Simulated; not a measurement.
# P2Bi2F2Ca2, PBE: a self-consistent calculation at fixed positions

Program: an electronic-structure code (development build), plane waves with its own PAW datasets. The cell is a known structure type with other elements put in, at an estimated volume. It was generated, and needn't be a real material.

## Input

Lengths are in Å, energies in eV and positions fractional. Keys for the starting density, mixing and convergence are left out.

```yaml
crystal:
  lattice:
    - [2.777909, 2.777909, 0.0]
    - [2.777909, -2.777909, 0.0]
    - [0.0, 0.0, -14.086486]
  atoms:
    - { symbol: P, position: [0.25, 0.25, 0.0] }
    - { symbol: P, position: [0.75, 0.75, 0.0] }
    - { symbol: Bi, position: [0.25, 0.75, 0.9051] }
    - { symbol: Bi, position: [0.75, 0.25, 0.0949] }
    - { symbol: F, position: [0.25, 0.25, 0.5] }
    - { symbol: F, position: [0.75, 0.75, 0.5] }
    - { symbol: Ca, position: [0.25, 0.75, 0.5994] }
    - { symbol: Ca, position: [0.75, 0.25, 0.4006] }
kpoints:
  mp_grid: { grid: [5, 5, 2], shift: [0.0, 0.0, 0.0] }
magnetization:
  spin_polarized: false
scf:
  occupations: { method: fermi_dirac }
  lower_state_search: "off"
hamiltonian:
  pseudopotentials: { kind: paw }
  xc: pbe
basis:
  ecutwfc: 420
```

## Result

- Free energy: -31552.0193 eV per cell, -3944.0024 eV per atom (its zero depends on the PAW datasets)
- Energy extrapolated to zero smearing: -31551.9271 eV per cell
- Valence electrons: 74
- k-points at the start of the run: 12
- Spin: not polarised

Electrons near each atom are the smooth valence density's integral over a sphere (radii in Å: P 1.39, Bi 1.40, F 0.96, Ca 1.40). The spheres may overlap, only waves up to 11 Å⁻¹ are summed, and the values aren't ionic charges.

| Atom | Electrons |
|---|---|
| P 1 | 5.38 |
| P 2 | 5.38 |
| Bi 3 | 13.37 |
| Bi 4 | 13.37 |
| F 5 | 6.71 |
| F 6 | 6.71 |
| Ca 7 | 8.33 |
| Ca 8 | 8.33 |

Long-wave Fourier components of the smooth valence density, as its integral over the cell times exp(-iG·r), in electrons:

| h k l | d, Å | Re | Im |
|---|---|---|---|
| 0 0 1 | 14.086 | 4.10 | 0.00 |
| 0 0 2 | 7.043 | 36.8 | 0.00 |
| 0 0 3 | 4.696 | -6.59 | 0.00 |
| 0 1 1 | 3.784 | -18.5 | 0.00 |
| 0 1 -1 | 3.784 | 18.5 | 0.00 |
| 1 0 1 | 3.784 | 18.5 | 0.00 |
| 1 0 -1 | 3.784 | -18.5 | 0.00 |
| 0 0 4 | 3.522 | -6.51 | 0.00 |
| 0 1 2 | 3.431 | -5.15 | 0.00 |
| 0 1 -2 | 3.431 | 5.15 | 0.00 |
| 1 0 2 | 3.431 | 5.15 | 0.00 |
| 1 0 -2 | 3.431 | -5.15 | 0.00 |
| 0 1 3 | 3.013 | -26.3 | 0.00 |
| 0 1 -3 | 3.013 | 26.3 | 0.00 |

This state isn't known to be the ground state.
